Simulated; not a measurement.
# PtLa2Br6, PBE: a self-consistent calculation at fixed positions

Program: an electronic-structure code (development build), plane waves with its own PAW datasets. The cell is a known structure type with other elements put in, then strained and with its atoms displaced. It was generated, and needn't be a real material.

## Input

Lengths are in Å, energies in eV and positions fractional. Keys for the starting density, mixing and convergence are left out.

```yaml
crystal:
  lattice:
    - [0.040497, 5.222895, 5.041302]
    - [5.190856, 0.014584, 5.067215]
    - [5.246455, 5.304406, -0.041014]
  atoms:
    - { symbol: Pt, position: [0.009206, 0.002796, 0.991421] }
    - { symbol: La, position: [0.260374, 0.214522, 0.282176] }
    - { symbol: La, position: [0.761369, 0.736093, 0.765406] }
    - { symbol: Br, position: [0.776976, 0.224961, 0.230526] }
    - { symbol: Br, position: [0.254188, 0.738891, 0.260822] }
    - { symbol: Br, position: [0.262658, 0.77183, 0.734341] }
    - { symbol: Br, position: [0.737637, 0.229546, 0.761883] }
    - { symbol: Br, position: [0.214701, 0.186311, 0.814974] }
    - { symbol: Br, position: [0.757277, 0.781836, 0.242769] }
kpoints:
  mp_grid: { grid: [3, 3, 3], shift: [0.5, 0.0, 0.0] }
magnetization:
  spin_polarized: false
scf:
  occupations: { method: fermi_dirac }
  lower_state_search: "off"
hamiltonian:
  pseudopotentials: { kind: paw }
  xc: pbe
basis:
  ecutwfc: 420
```

## Result

- Free energy: -41726.8465 eV per cell, -4636.3163 eV per atom (its zero depends on the PAW datasets)
- Energy extrapolated to zero smearing: -41726.6293 eV per cell
- Valence electrons: 82
- k-points at the start of the run: 14
- Spin: not polarised

Electrons near each atom are the smooth valence density's integral over a sphere (radii in Å: Pt 1.40, La 1.40, Br 1.40). The spheres may overlap, only waves up to 11 Å⁻¹ are summed, and the values aren't ionic charges.

| Atom | Electrons |
|---|---|
| Pt 1 | 17.77 |
| La 2 | 8.07 |
| La 3 | 8.07 |
| Br 4 | 6.18 |
| Br 5 | 6.09 |
| Br 6 | 6.12 |
| Br 7 | 6.10 |
| Br 8 | 6.99 |
| Br 9 | 6.19 |

Long-wave Fourier components of the smooth valence density, as its integral over the cell times exp(-iG·r), in electrons:

| h k l | d, Å | Re | Im |
|---|---|---|---|
| 0 0 1 | 6.043 | 17.4 | 0.53 |
| 1 1 1 | 5.979 | 18.0 | -0.36 |
| 0 1 0 | 5.959 | 22.0 | 0.28 |
| 1 0 0 | 5.919 | 16.9 | -0.86 |
| 1 0 1 | 5.255 | 11.2 | 2.52 |
| 0 1 1 | 5.198 | 11.2 | -1.32 |
| 1 1 0 | 5.074 | 12.0 | -3.99 |
| 1 1 2 | 3.730 | 15.4 | -3.94 |
| 0 1 -1 | 3.674 | 16.1 | -1.71 |
| 1 -1 0 | 3.662 | 15.2 | -1.40 |
| 1 0 -1 | 3.636 | 16.3 | 0.07 |
| 2 1 1 | 3.627 | 15.6 | -4.66 |
| 1 2 1 | 3.626 | 16.5 | 0.96 |
| 1 0 2 | 3.184 | 14.3 | -0.36 |

This state isn't known to be the ground state.
